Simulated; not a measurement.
# SbSe4Ga3, r2SCAN: a self-consistent calculation at fixed positions

Program: an electronic-structure code (development build), plane waves with its own PAW datasets. The cell is a known structure type with other elements put in, at an estimated volume. It was generated, and needn't be a real material.

## Input

Lengths are in Å, energies in eV and positions fractional. Keys for the starting density, mixing and convergence are left out.

```yaml
crystal:
  lattice:
    - [-3.699161, 3.699161, 3.699161]
    - [3.699161, -3.699161, 3.699161]
    - [3.699161, 3.699161, -3.699161]
  atoms:
    - { symbol: Sb, position: [0.0, 0.0, 0.0] }
    - { symbol: Se, position: [0.3804, 0.3804, 0.3804] }
    - { symbol: Se, position: [0.6196, 0.0, 0.0] }
    - { symbol: Se, position: [0.0, 0.0, 0.6196] }
    - { symbol: Se, position: [0.0, 0.6196, 0.0] }
    - { symbol: Ga, position: [0.0, 0.5, 0.5] }
    - { symbol: Ga, position: [0.5, 0.0, 0.5] }
    - { symbol: Ga, position: [0.5, 0.5, 0.0] }
kpoints:
  mp_grid: { grid: [4, 4, 4], shift: [0.5, 0.5, 0.5] }
magnetization:
  spin_polarized: false
scf:
  occupations: { method: fermi_dirac }
  lower_state_search: "off"
hamiltonian:
  pseudopotentials: { kind: paw }
  xc: r2scan
basis:
  ecutwfc: 500
```

## Result

- Free energy: -39782.6965 eV per cell, -4972.8371 eV per atom (its zero depends on the PAW datasets)
- Energy extrapolated to zero smearing: -39782.6895 eV per cell
- Valence electrons: 118
- k-points at the start of the run: 6
- Spin: not polarised

Electrons near each atom are the smooth valence density's integral over a sphere (radii in Å: Sb 1.40, Se 1.40, Ga 1.40). The spheres may overlap, only waves up to 11 Å⁻¹ are summed, and the values aren't ionic charges.

| Atom | Electrons |
|---|---|
| Sb 1 | 13.30 |
| Se 2 | 15.02 |
| Se 3 | 15.02 |
| Se 4 | 15.02 |
| Se 5 | 15.02 |
| Ga 6 | 11.55 |
| Ga 7 | 11.55 |
| Ga 8 | 11.55 |

Long-wave Fourier components of the smooth valence density, as its integral over the cell times exp(-iG·r), in electrons:

| h k l | d, Å | Re | Im |
|---|---|---|---|
| 0 0 1 | 5.231 | 8.35 | 0.00 |
| 0 1 0 | 5.231 | 8.35 | 0.00 |
| 0 1 -1 | 5.231 | 8.35 | 0.00 |
| 1 0 0 | 5.231 | 8.35 | 0.00 |
| 1 0 -1 | 5.231 | 8.35 | 0.00 |
| 1 -1 0 | 5.231 | 8.35 | 0.00 |
| 1 1 -1 | 3.699 | 4.31 | 0.00 |
| 1 -1 1 | 3.699 | 4.31 | 0.00 |
| 1 -1 -1 | 3.699 | 4.31 | 0.00 |
| 2 -1 -1 | 3.020 | -4.59 | -26.0 |
| 0 1 1 | 3.020 | -4.59 | 26.0 |
| 0 1 -2 | 3.020 | -4.59 | 26.0 |
| 0 2 -1 | 3.020 | -4.59 | -26.0 |
| 1 0 1 | 3.020 | -4.59 | 26.0 |

This state isn't known to be the ground state.
